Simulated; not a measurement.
# Sn4Rh4, a composed functional +U: a self-consistent calculation at fixed positions

Program: an electronic-structure code (development build), plane waves with its own PAW datasets. The cell is a known structure type with other elements put in, at an estimated volume. It was generated, and needn't be a real material.

## Input

Lengths are in Å, energies in eV and positions fractional. Keys for the starting density, mixing and convergence are left out.

```yaml
crystal:
  lattice:
    - [4.18444073, 0.0, 0.0]
    - [0.0, 10.02269052, 0.0]
    - [0.0, 0.0, 3.71071271]
  atoms:
    - { symbol: Sn, position: [0.125, 0.121, 0.0] }
    - { symbol: Sn, position: [0.875, 0.879, 0.0] }
    - { symbol: Sn, position: [0.625, 0.379, 0.5] }
    - { symbol: Sn, position: [0.375, 0.621, 0.5] }
    - { symbol: Rh, position: [0.995, 0.355, 0.0] }
    - { symbol: Rh, position: [0.005, 0.645, 0.0] }
    - { symbol: Rh, position: [0.495, 0.145, 0.5] }
    - { symbol: Rh, position: [0.505, 0.855, 0.5] }
kpoints:
  mp_grid: { grid: [4, 2, 5], shift: [0.0, 0.5, 0.5] }
magnetization:
  spin_polarized: false
scf:
  occupations: { method: fermi_dirac }
  lower_state_search: "off"
hamiltonian:
  pseudopotentials: { kind: paw }
  xc: { exchange: { slater: 0.15, rpw86: 0.85 }, correlation: lyp }
  hubbard:
    projectors: all-electron-ortho-atomic
    sites: [{ species: Rh, l: d, u_eff: 1.15 }]
basis:
  ecutwfc: 420
```

## Result

- Free energy: -49766.6694 eV per cell, -6220.8337 eV per atom (its zero depends on the PAW datasets)
- Energy extrapolated to zero smearing: -49766.6143 eV per cell
- Valence electrons: 124
- k-points at the start of the run: 9
- Spin: not polarised

Electrons near each atom are the smooth valence density's integral over a sphere (radii in Å: Sn 1.40, Rh 1.40). The spheres may overlap, only waves up to 11 Å⁻¹ are summed, and the values aren't ionic charges.

| Atom | Electrons |
|---|---|
| Sn 1 | 12.70 |
| Sn 2 | 12.70 |
| Sn 3 | 12.70 |
| Sn 4 | 12.70 |
| Rh 5 | 16.55 |
| Rh 6 | 16.55 |
| Rh 7 | 16.55 |
| Rh 8 | 16.55 |

Eigenvalues of the Hubbard occupation matrices (for one spin):

- Rh 5 4d: 0.80 0.81 0.90 0.92 0.93
- Rh 6 4d: 0.80 0.81 0.90 0.92 0.93
- Rh 7 4d: 0.80 0.81 0.90 0.92 0.93
- Rh 8 4d: 0.80 0.81 0.90 0.92 0.93

Long-wave Fourier components of the smooth valence density, as the integral over the cell of the density times exp(-iG·r), in electrons:

| h k l | d, Å | Re | Im |
|---|---|---|---|
| 0 2 0 | 5.011 | -12.0 | 0.00 |
| 1 1 0 | 3.861 | -11.3 | 0.00 |
| 1 -1 0 | 3.861 | -11.3 | 0.00 |
| 0 1 1 | 3.480 | -2.99 | 0.00 |
| 0 1 -1 | 3.480 | -2.99 | 0.00 |
| 1 2 0 | 3.212 | -26.1 | 0.00 |
| 1 -2 0 | 3.212 | 26.1 | 0.00 |
| 1 0 1 | 2.776 | 61.8 | 0.00 |
| 1 0 -1 | 2.776 | 61.8 | 0.00 |
| 1 1 1 | 2.676 | -13.1 | 0.00 |
| 1 1 -1 | 2.676 | -13.1 | 0.00 |
| 1 -1 1 | 2.676 | 13.1 | 0.00 |
| 1 -1 -1 | 2.676 | 13.1 | 0.00 |
| 1 3 0 | 2.611 | 21.7 | 0.00 |

This state isn't known to be the ground state.
